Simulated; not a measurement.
# P2Cs2Mn2, a composed functional: a self-consistent calculation at fixed positions

Program: an electronic-structure code (development build), plane waves with its own PAW datasets. The cell is strained, with displaced atoms. It was generated, and needn't be a real material.

## Input

Lengths are in Å, energies in eV and positions fractional. Keys for the starting density, mixing and convergence are left out.

```yaml
crystal:
  lattice:
    - [4.205574, 0.021825, -0.24943]
    - [0.021825, 4.237076, -0.005796]
    - [-0.509176, -0.011831, 8.861681]
  atoms:
    - { symbol: P, position: [0.980368, 0.526598, 0.151268], spin: 0.0 }
    - { symbol: P, position: [0.534375, 0.030567, 0.856239], spin: 0.0 }
    - { symbol: Cs, position: [0.005759, 0.495646, 0.655175], spin: 0.0 }
    - { symbol: Cs, position: [0.508164, 0.977519, 0.358256], spin: 0.0 }
    - { symbol: Mn, position: [0.977301, 0.993821, 0.997624], spin: 4.5 }
    - { symbol: Mn, position: [0.494609, 0.46768, 0.002688], spin: -4.5 }
kpoints:
  mp_grid: { grid: [4, 4, 2], shift: [0, 0, 0] }
magnetization:
  spin_polarized: true
scf:
  occupations: { method: fermi_dirac }
hamiltonian:
  pseudopotentials: { kind: paw }
  xc:
    exchange: pbe
    correlation: pbe
    exx: [{ coeff: 0.171, omega: 0.539 }, { coeff: 0.088 }]
basis:
  ecutwfc: 420
```

## Result

- Free energy: -20658.2054 eV per cell, -3443.0342 eV per atom (its zero depends on the PAW datasets)
- Energy extrapolated to zero smearing: -20658.2051 eV per cell
- Valence electrons: 58
- k-points at the start of the run: 20
- Spin: collinear
- Total spin moment of the cell: about 0.0 μB

Electrons near each atom are the smooth valence density's integral over a sphere (radii in Å: P 1.39, Cs 1.40, Mn 1.40). The spheres may overlap, only waves up to 11 Å⁻¹ are summed, and the values aren't ionic charges. The spin moments are the program's own, from other spheres that don't overlap.

| Atom | Electrons | Spin moment, μB |
|---|---|---|
| P 1 | 4.66 | 0.01 |
| P 2 | 4.87 | 0.00 |
| Cs 3 | 6.72 | 0.00 |
| Cs 4 | 6.71 | 0.00 |
| Mn 5 | 14.43 | 3.57 |
| Mn 6 | 14.34 | -3.74 |

Long-wave Fourier components of the smooth valence density, as the integral over the cell of the density times exp(-iG·r), in electrons:

| h k l | d, Å | Re | Im |
|---|---|---|---|
| 0 0 1 | 8.816 | 24.9 | 0.23 |
| 0 0 2 | 4.408 | 19.7 | 0.31 |
| 0 1 0 | 4.237 | 0.19 | -1.52 |
| 1 0 0 | 4.184 | -0.06 | 2.49 |
| 1 0 -1 | 3.963 | 0.03 | -1.19 |
| 0 1 -1 | 3.821 | -1.28 | -0.16 |
| 0 1 1 | 3.816 | 1.43 | -4.46 |
| 1 0 1 | 3.620 | 0.14 | 4.46 |
| 1 0 -2 | 3.228 | -0.29 | 10.9 |
| 0 1 -2 | 3.057 | 0.78 | -11.9 |
| 0 1 2 | 3.052 | 1.00 | 8.27 |
| 1 1 0 | 2.992 | 10.7 | 4.92 |
| 1 -1 0 | 2.962 | 11.0 | -0.42 |
| 0 0 3 | 2.939 | 22.6 | -0.49 |

This state isn't known to be the ground state.
